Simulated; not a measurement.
# Ca2Br2F2, r2SCAN: a self-consistent calculation at fixed positions

Program: an electronic-structure code (development build), plane waves with its own PAW datasets. The cell is a slab in vacuum. It was generated, and needn't be a real material.

## Input

Lengths are in Å, energies in eV and positions fractional. Keys for the starting density, mixing and convergence are left out.

```yaml
crystal:
  lattice:
    - [3.887428, 0.0, 0.0]
    - [-0.115687, -4.064006, 0.0]
    - [0.0, 0.0, 22.10619089]
  atoms:
    - { symbol: Ca, position: [0.161591, 0.287235, 0.57439966] }
    - { symbol: Ca, position: [0.748932, 0.660929, 0.444627] }
    - { symbol: Br, position: [0.207207, 0.266464, 0.38450767] }
    - { symbol: Br, position: [0.785487, 0.729183, 0.61549233] }
    - { symbol: F, position: [0.278943, 0.769216, 0.50948997] }
    - { symbol: F, position: [0.694224, 0.221199, 0.50157292] }
kpoints:
  mp_grid: { grid: [5, 5, 1], shift: [0.0, 0.5, 0.0] }
magnetization:
  spin_polarized: false
scf:
  occupations: { method: fermi_dirac }
  lower_state_search: "off"
hamiltonian:
  pseudopotentials: { kind: paw }
  xc: r2scan
efield:
  axis: 3
  dipole_correction: true
basis:
  ecutwfc: 500
```

## Result

- Free energy: -10861.0200 eV per cell, -1810.1700 eV per atom (its zero depends on the PAW datasets)
- Energy extrapolated to zero smearing: -10861.0200 eV per cell
- Valence electrons: 48
- k-points at the start of the run: 13
- Spin: not polarised

Electrons near each atom are the smooth valence density's integral over a sphere (radii in Å: Ca 1.40, Br 1.40, F 0.96). The spheres may overlap, only waves up to 11 Å⁻¹ are summed, and the values aren't ionic charges.

| Atom | Electrons |
|---|---|
| Ca 1 | 8.44 |
| Ca 2 | 8.42 |
| Br 3 | 6.16 |
| Br 4 | 6.24 |
| F 5 | 6.74 |
| F 6 | 6.74 |

Long-wave Fourier components of the smooth valence density, as the integral over the cell of the density times exp(-iG·r), in electrons:

| h k l | d, Å | Re | Im |
|---|---|---|---|
| 0 0 1 | 22.106 | -42.3 | 1.52 |
| 0 0 2 | 11.053 | 28.1 | -2.44 |
| 0 0 3 | 7.369 | -12.4 | 2.44 |
| 0 0 4 | 5.527 | 1.64 | -1.60 |
| 0 0 5 | 4.421 | 2.01 | 0.28 |
| 0 1 0 | 4.064 | -4.47 | -0.79 |
| 0 1 1 | 3.997 | 2.55 | 0.95 |
| 0 1 -1 | 3.997 | 4.97 | -0.05 |
| 1 0 0 | 3.886 | 2.38 | 0.78 |
| 1 0 1 | 3.827 | -1.76 | 0.44 |
| 1 0 -1 | 3.827 | -1.11 | -2.36 |
| 0 1 2 | 3.814 | -1.77 | -0.57 |
| 0 1 -2 | 3.814 | -2.05 | 1.48 |
| 0 0 6 | 3.684 | -0.41 | 1.02 |

This state isn't known to be the ground state.
